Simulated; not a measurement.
# SbCl6Rh2, a composed functional: a self-consistent calculation at fixed positions

Program: an electronic-structure code (development build), plane waves with its own PAW datasets. The cell is a known structure type with other elements put in, at an estimated volume. It was generated, and needn't be a real material.

## Input

Lengths are in Å, energies in eV and positions fractional. Keys for the starting density, mixing and convergence are left out.

```yaml
crystal:
  lattice:
    - [0.0, 4.650658, 4.650658]
    - [4.650658, 0.0, 4.650658]
    - [4.650658, 4.650658, 0.0]
  atoms:
    - { symbol: Sb, position: [0.0, 0.0, 0.0] }
    - { symbol: Cl, position: [0.7603, 0.2397, 0.2397] }
    - { symbol: Cl, position: [0.2397, 0.7603, 0.2397] }
    - { symbol: Cl, position: [0.2397, 0.7603, 0.7603] }
    - { symbol: Cl, position: [0.7603, 0.2397, 0.7603] }
    - { symbol: Cl, position: [0.2397, 0.2397, 0.7603] }
    - { symbol: Cl, position: [0.7603, 0.7603, 0.2397] }
    - { symbol: Rh, position: [0.25, 0.25, 0.25] }
    - { symbol: Rh, position: [0.75, 0.75, 0.75] }
kpoints:
  mp_grid: { grid: [2, 2, 2], shift: [0, 0, 0] }
magnetization:
  spin_polarized: false
scf:
  occupations: { method: fermi_dirac }
hamiltonian:
  pseudopotentials: { kind: paw }
  xc: { preset: r2scan0, exx: 0.202 }
basis:
  ecutwfc: 500
```

## Result

The hybrid ran on the mesh above. Its free energy and density were then corrected to a 4×4×4 mesh, by adding the change that an r2SCAN run showed between the two meshes.

- Free energy: -25822.6423 eV per cell, -2869.1825 eV per atom (its zero depends on the PAW datasets)
- Valence electrons: 91
- k-points at the start of the run: 3
- Spin: not polarised

Electrons near each atom are the smooth valence density's integral over a sphere (radii in Å: Sb 1.40, Cl 1.28, Rh 1.40). The spheres may overlap, only waves up to 11 Å⁻¹ are summed, and the values aren't ionic charges.

| Atom | Electrons |
|---|---|
| Sb 1 | 13.89 |
| Cl 2 | 6.34 |
| Cl 3 | 6.34 |
| Cl 4 | 6.34 |
| Cl 5 | 6.34 |
| Cl 6 | 6.34 |
| Cl 7 | 6.34 |
| Rh 8 | 15.73 |
| Rh 9 | 15.73 |

Long-wave Fourier components of the smooth valence density, as its integral over the cell times exp(-iG·r), in electrons:

| h k l | d, Å | Re | Im |
|---|---|---|---|
| 0 0 1 | 5.370 | 14.3 | 0.00 |
| 0 1 0 | 5.370 | 14.3 | 0.00 |
| 1 0 0 | 5.370 | 14.3 | 0.00 |
| 1 1 1 | 5.370 | 14.3 | 0.00 |
| 0 1 1 | 4.651 | -5.89 | 0.00 |
| 1 0 1 | 4.651 | -5.89 | 0.00 |
| 1 1 0 | 4.651 | -5.89 | 0.00 |
| 0 1 -1 | 3.288 | 24.6 | 0.00 |
| 1 0 -1 | 3.288 | 24.6 | 0.00 |
| 1 1 2 | 3.288 | 24.6 | 0.00 |
| 1 -1 0 | 3.288 | 24.6 | 0.00 |
| 1 2 1 | 3.288 | 24.6 | 0.00 |
| 2 1 1 | 3.288 | 24.6 | 0.00 |
| 1 1 -1 | 2.804 | 7.85 | 0.00 |

This state isn't known to be the ground state.
